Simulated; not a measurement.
# Cd8Na8Sb8, r2SCAN: a self-consistent calculation at fixed positions

Program: an electronic-structure code (development build), plane waves with its own PAW datasets. The cell is a slab in vacuum. It was generated, and needn't be a real material.

## Input

Lengths are in Å, energies in eV and positions fractional. Keys for the starting density, mixing and convergence are left out.

```yaml
crystal:
  lattice:
    - [4.726615, 0.0, 0.0]
    - [-0.032229, -7.786846, 0.0]
    - [0.0, 0.0, 34.19834475]
  atoms:
    - { symbol: Cd, position: [0.022246, 0.00445, 0.32842066] }
    - { symbol: Cd, position: [0.026929, 0.035615, 0.47441495] }
    - { symbol: Cd, position: [0.006464, 0.988597, 0.59944443] }
    - { symbol: Cd, position: [0.03629, 0.985942, 0.7513436] }
    - { symbol: Cd, position: [0.510649, 0.006097, 0.24855004] }
    - { symbol: Cd, position: [0.531278, 0.99544, 0.39855735] }
    - { symbol: Cd, position: [0.501651, 0.973732, 0.53763805] }
    - { symbol: Cd, position: [0.573242, 0.972293, 0.67600124] }
    - { symbol: Na, position: [0.530781, 0.660906, 0.32445124] }
    - { symbol: Na, position: [0.496395, 0.63682, 0.46265401] }
    - { symbol: Na, position: [0.465866, 0.637919, 0.59672956] }
    - { symbol: Na, position: [0.498571, 0.615576, 0.74417195] }
    - { symbol: Na, position: [0.100145, 0.376065, 0.24947331] }
    - { symbol: Na, position: [0.050705, 0.374398, 0.39258534] }
    - { symbol: Na, position: [0.994598, 0.376467, 0.53898066] }
    - { symbol: Na, position: [0.993632, 0.386874, 0.67898463] }
    - { symbol: Sb, position: [0.525944, 0.200489, 0.32588452] }
    - { symbol: Sb, position: [0.50667, 0.210264, 0.4663523] }
    - { symbol: Sb, position: [0.508246, 0.207713, 0.61060904] }
    - { symbol: Sb, position: [0.450107, 0.205034, 0.75144996] }
    - { symbol: Sb, position: [0.96525, 0.758683, 0.25038262] }
    - { symbol: Sb, position: [0.973378, 0.806335, 0.38772926] }
    - { symbol: Sb, position: [0.96541, 0.770781, 0.54439296] }
    - { symbol: Sb, position: [0.039943, 0.757095, 0.67232475] }
kpoints:
  mp_grid: { grid: [4, 3, 1], shift: [0.5, 0.5, 0.0] }
magnetization:
  spin_polarized: false
scf:
  occupations: { method: fermi_dirac }
  lower_state_search: "off"
hamiltonian:
  pseudopotentials: { kind: paw }
  xc: r2scan
efield:
  axis: 3
  dipole_correction: true
basis:
  ecutwfc: 500
```

## Result

- Free energy: -130051.8418 eV per cell, -5418.8267 eV per atom (its zero depends on the PAW datasets)
- Energy extrapolated to zero smearing: -130051.8216 eV per cell
- Valence electrons: 352
- k-points at the start of the run: 6
- Spin: not polarised

Electrons near each atom are the smooth valence density's integral over a sphere (radii in Å: Cd 1.40, Na 1.40, Sb 1.40). The spheres may overlap, only waves up to 11 Å⁻¹ are summed, and the values aren't ionic charges.

| Atom | Electrons |
|---|---|
| Cd 1 | 18.83 |
| Cd 2 | 18.73 |
| Cd 3 | 18.82 |
| Cd 4 | 18.68 |
| Cd 5 | 18.60 |
| Cd 6 | 18.80 |
| Cd 7 | 18.73 |
| Cd 8 | 18.68 |
| Na 9 | 8.17 |
| Na 10 | 8.13 |
| Na 11 | 8.21 |
| Na 12 | 8.13 |
| Na 13 | 8.14 |
| Na 14 | 8.14 |
| Na 15 | 8.17 |
| Na 16 | 8.20 |
| Sb 17 | 13.16 |
| Sb 18 | 13.21 |
| Sb 19 | 13.13 |
| Sb 20 | 13.08 |
| Sb 21 | 13.02 |
| Sb 22 | 13.28 |
| Sb 23 | 13.29 |
| Sb 24 | 13.15 |

Long-wave Fourier components of the smooth valence density, as its integral over the cell times exp(-iG·r), in electrons:

| h k l | d, Å | Re | Im |
|---|---|---|---|
| 0 0 1 | 34.198 | -195 | 2.00 |
| 0 0 2 | 17.099 | -37.0 | -3.86 |
| 0 0 3 | 11.399 | 50.3 | 5.49 |
| 0 0 4 | 8.550 | 35.6 | -8.10 |
| 0 1 0 | 7.787 | 125 | 7.83 |
| 0 1 1 | 7.593 | -69.1 | -5.65 |
| 0 1 -1 | 7.593 | -72.5 | -2.42 |
| 0 1 2 | 7.087 | 2.68 | 0.64 |
| 0 1 -2 | 7.087 | -21.4 | -8.19 |
| 0 0 5 | 6.840 | -11.2 | 11.7 |
| 0 1 3 | 6.430 | 0.41 | 6.78 |
| 0 1 -3 | 6.430 | 30.0 | 9.35 |
| 0 1 4 | 5.757 | 8.65 | -13.3 |
| 0 1 -4 | 5.757 | 12.7 | 1.85 |

This state isn't known to be the ground state.
